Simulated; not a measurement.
# Ge8Tl4, PBE: a self-consistent calculation at fixed positions

Program: an electronic-structure code (development build), plane waves with its own PAW datasets. The cell is a known structure type with other elements put in, then strained and with its atoms displaced. It was generated, and needn't be a real material.

## Input

Lengths are in Å, energies in eV and positions fractional. Keys for the starting density, mixing and convergence are left out.

```yaml
crystal:
  lattice:
    - [6.583955, -0.166855, -0.04603]
    - [-0.166855, 6.583988, -0.037287]
    - [-0.04603, -0.037287, 6.539796]
  atoms:
    - { symbol: Ge, position: [0.81936, 0.823384, 0.834207] }
    - { symbol: Ge, position: [0.923705, 0.078128, 0.578873] }
    - { symbol: Ge, position: [0.666167, 0.16299, 0.3278] }
    - { symbol: Ge, position: [0.585116, 0.925823, 0.062843] }
    - { symbol: Ge, position: [0.331124, 0.673934, 0.168777] }
    - { symbol: Ge, position: [0.425194, 0.418173, 0.422513] }
    - { symbol: Ge, position: [0.170462, 0.331456, 0.666546] }
    - { symbol: Ge, position: [0.080063, 0.582669, 0.93695] }
    - { symbol: Tl, position: [0.113248, 0.116179, 0.119106] }
    - { symbol: Tl, position: [0.617253, 0.380462, 0.882627] }
    - { symbol: Tl, position: [0.390411, 0.868422, 0.622537] }
    - { symbol: Tl, position: [0.869749, 0.62858, 0.363937] }
kpoints:
  mp_grid: { grid: [3, 3, 3], shift: [0.0, 0.0, 0.5] }
magnetization:
  spin_polarized: false
scf:
  occupations: { method: fermi_dirac }
  lower_state_search: "off"
hamiltonian:
  pseudopotentials: { kind: paw }
  xc: pbe
basis:
  ecutwfc: 420
```

## Result

- Free energy: -80132.6778 eV per cell, -6677.7231 eV per atom (its zero depends on the PAW datasets)
- Energy extrapolated to zero smearing: -80132.5687 eV per cell
- Valence electrons: 164
- k-points at the start of the run: 14
- Spin: not polarised

Electrons near each atom are the smooth valence density's integral over a sphere (radii in Å: Ge 1.40, Tl 1.40). The spheres may overlap, only waves up to 11 Å⁻¹ are summed, and the values aren't ionic charges.

| Atom | Electrons |
|---|---|
| Ge 1 | 13.08 |
| Ge 2 | 13.04 |
| Ge 3 | 13.04 |
| Ge 4 | 13.16 |
| Ge 5 | 13.10 |
| Ge 6 | 13.01 |
| Ge 7 | 13.05 |
| Ge 8 | 13.06 |
| Tl 9 | 11.23 |
| Tl 10 | 11.21 |
| Tl 11 | 11.24 |
| Tl 12 | 11.20 |

Long-wave Fourier components of the smooth valence density, as its integral over the cell times exp(-iG·r), in electrons:

| h k l | d, Å | Re | Im |
|---|---|---|---|
| 0 1 0 | 6.577 | 0.66 | 1.73 |
| 1 0 0 | 6.577 | -1.80 | 1.98 |
| 0 0 1 | 6.539 | 2.44 | -0.96 |
| 1 -1 0 | 4.774 | 1.49 | 21.3 |
| 1 0 -1 | 4.671 | 0.88 | -15.9 |
| 0 1 -1 | 4.665 | -0.17 | 20.4 |
| 0 1 1 | 4.610 | 0.07 | 21.4 |
| 1 0 1 | 4.604 | 1.08 | 17.8 |
| 1 1 0 | 4.537 | -0.62 | 20.2 |
| 1 -1 -1 | 3.859 | -10.7 | -14.3 |
| 1 -1 1 | 3.852 | -15.6 | 12.8 |
| 1 1 -1 | 3.760 | -13.9 | 14.9 |
| 1 1 1 | 3.696 | -10.4 | -12.8 |
| 0 2 0 | 3.289 | 0.55 | -0.87 |

This state isn't known to be the ground state.
